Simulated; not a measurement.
# Pt8Ge8La8, r2SCAN: a self-consistent calculation at fixed positions

Program: an electronic-structure code (development build), plane waves with its own PAW datasets. The cell is a crystal's, with a point defect. It was generated, and needn't be a real material.

## Input

Lengths are in Å, energies in eV and positions fractional. Keys for the starting density, mixing and convergence are left out.

```yaml
crystal:
  lattice:
    - [7.393137, -0.003162, 0.049674]
    - [-0.003899, 9.124041, 0.099879]
    - [0.052895, 0.086255, 7.750481]
  atoms:
    - { symbol: Pt, position: [0.719514, 0.109029, 0.583414] }
    - { symbol: Pt, position: [0.756755, 0.61845, 0.590767] }
    - { symbol: Ge, position: [0.779909, 0.387759, 0.133711] }
    - { symbol: Pt, position: [0.762244, 0.878477, 0.089406] }
    - { symbol: Pt, position: [0.187318, 0.159634, 0.903451] }
    - { symbol: Pt, position: [0.184906, 0.628925, 0.913172] }
    - { symbol: Pt, position: [0.302184, 0.375686, 0.404476] }
    - { symbol: Pt, position: [0.262484, 0.878548, 0.432218] }
    - { symbol: La, position: [0.487411, 0.130989, 0.215949] }
    - { symbol: La, position: [0.552917, 0.613374, 0.191976] }
    - { symbol: La, position: [0.967651, 0.360273, 0.669439] }
    - { symbol: La, position: [0.978521, 0.904538, 0.71945] }
    - { symbol: La, position: [0.99434, 0.13036, 0.321153] }
    - { symbol: La, position: [0.98502, 0.648642, 0.315648] }
    - { symbol: La, position: [0.498513, 0.360175, 0.788133] }
    - { symbol: La, position: [0.495965, 0.898027, 0.797454] }
    - { symbol: Ge, position: [0.827442, 0.112673, 0.908738] }
    - { symbol: Ge, position: [0.852769, 0.641145, 0.896122] }
    - { symbol: Ge, position: [0.678913, 0.38476, 0.413548] }
    - { symbol: Ge, position: [0.681698, 0.887008, 0.400234] }
    - { symbol: Ge, position: [0.343166, 0.126517, 0.560553] }
    - { symbol: Ge, position: [0.311449, 0.629535, 0.574835] }
    - { symbol: Ge, position: [0.17189, 0.362144, 0.062407] }
    - { symbol: Pt, position: [0.202165, 0.892075, 0.07455] }
kpoints:
  mp_grid: { grid: [3, 2, 3], shift: [0.5, 0.0, 0.0] }
magnetization:
  spin_polarized: false
scf:
  occupations: { method: fermi_dirac }
  lower_state_search: "off"
hamiltonian:
  pseudopotentials: { kind: paw }
  xc: r2scan
basis:
  ecutwfc: 500
```

## Result

- Free energy: -184855.5943 eV per cell, -7702.3164 eV per atom (its zero depends on the PAW datasets)
- Energy extrapolated to zero smearing: -184855.3859 eV per cell
- Valence electrons: 344
- k-points at the start of the run: 10
- Spin: not polarised

Electrons near each atom are the smooth valence density's integral over a sphere (radii in Å: Pt 1.40, Ge 1.40, La 1.40). The spheres may overlap, only waves up to 11 Å⁻¹ are summed, and the values aren't ionic charges.

| Atom | Electrons |
|---|---|
| Pt 1 | 17.24 |
| Pt 2 | 17.15 |
| Ge 3 | 13.19 |
| Pt 4 | 17.16 |
| Pt 5 | 17.19 |
| Pt 6 | 17.00 |
| Pt 7 | 17.04 |
| Pt 8 | 17.09 |
| La 9 | 8.28 |
| La 10 | 8.33 |
| La 11 | 8.33 |
| La 12 | 8.37 |
| La 13 | 8.27 |
| La 14 | 8.31 |
| La 15 | 8.23 |
| La 16 | 8.22 |
| Ge 17 | 13.17 |
| Ge 18 | 13.15 |
| Ge 19 | 13.32 |
| Ge 20 | 13.14 |
| Ge 21 | 13.17 |
| Ge 22 | 12.92 |
| Ge 23 | 13.18 |
| Pt 24 | 16.99 |

Long-wave Fourier components of the smooth valence density, as its integral over the cell times exp(-iG·r), in electrons:

| h k l | d, Å | Re | Im |
|---|---|---|---|
| 0 1 0 | 9.122 | 10.6 | 0.17 |
| 0 0 1 | 7.748 | -7.68 | -0.12 |
| 1 0 0 | 7.393 | 9.62 | 0.83 |
| 0 1 1 | 5.971 | 4.58 | 7.16 |
| 0 1 -1 | 5.842 | 4.37 | 4.38 |
| 1 -1 0 | 5.747 | 2.76 | -8.13 |
| 1 1 0 | 5.740 | -8.35 | 6.41 |
| 1 0 1 | 5.385 | 40.4 | 2.09 |
| 1 0 -1 | 5.313 | 37.5 | -18.9 |
| 1 1 1 | 4.667 | -12.5 | -2.74 |
| 1 -1 -1 | 4.623 | 11.7 | 12.9 |
| 1 -1 1 | 4.608 | 2.52 | 4.91 |
| 0 2 0 | 4.561 | 3.44 | 0.70 |
| 1 1 -1 | 4.560 | 0.40 | 0.49 |

This state isn't known to be the ground state.
